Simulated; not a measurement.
# KI, B3LYP5: a self-consistent calculation at fixed positions

Program: an electronic-structure code (development build), plane waves with its own PAW datasets. The cell is a known structure type with other elements put in, at an estimated volume. It was generated, and needn't be a real material.

## Input

Lengths are in Å, energies in eV and positions fractional. Keys for the starting density, mixing and convergence are left out.

```yaml
crystal:
  lattice:
    - [0.0, 3.463772, 3.463772]
    - [3.463772, 0.0, 3.463772]
    - [3.463772, 3.463772, 0.0]
  atoms:
    - { symbol: K, position: [0.0, 0.0, 0.0] }
    - { symbol: I, position: [0.5, 0.5, 0.5] }
kpoints:
  mp_grid: { grid: [3, 3, 3], shift: [0, 0, 0] }
magnetization:
  spin_polarized: false
scf:
  occupations: { method: fermi_dirac }
hamiltonian:
  pseudopotentials: { kind: paw }
  xc: b3lyp5
basis:
  ecutwfc: 420
```

## Result

The hybrid ran on the mesh above. Its free energy and density were then corrected to a 5×5×5 mesh, by adding the change that a BLYP run showed between the two meshes.

- Free energy: -9067.7316 eV per cell, -4533.8658 eV per atom (its zero depends on the PAW datasets)
- Valence electrons: 26
- k-points at the start of the run: 4
- Spin: not polarised

Electrons near each atom are the smooth valence density's integral over a sphere (radii in Å: K 1.40, I 1.40). The spheres may overlap, only waves up to 11 Å⁻¹ are summed, and the values aren't ionic charges.

| Atom | Electrons |
|---|---|
| K 1 | 7.84 |
| I 2 | 15.18 |

Long-wave Fourier components of the smooth valence density, as its integral over the cell times exp(-iG·r), in electrons:

| h k l | d, Å | Re | Im |
|---|---|---|---|
| 0 0 1 | 4.000 | -6.31 | 0.00 |
| 0 1 0 | 4.000 | -6.31 | 0.00 |
| 1 0 0 | 4.000 | -6.31 | 0.00 |
| 1 1 1 | 4.000 | -6.31 | 0.00 |
| 0 1 1 | 3.464 | 17.1 | 0.00 |
| 1 0 1 | 3.464 | 17.1 | 0.00 |
| 1 1 0 | 3.464 | 17.1 | 0.00 |
| 0 1 -1 | 2.449 | 12.3 | 0.00 |
| 1 0 -1 | 2.449 | 12.3 | 0.00 |
| 1 1 2 | 2.449 | 12.3 | 0.00 |
| 1 -1 0 | 2.449 | 12.3 | 0.00 |
| 1 2 1 | 2.449 | 12.3 | 0.00 |
| 2 1 1 | 2.449 | 12.3 | 0.00 |
| 0 1 2 | 2.089 | -3.60 | 0.00 |

This state isn't known to be the ground state.
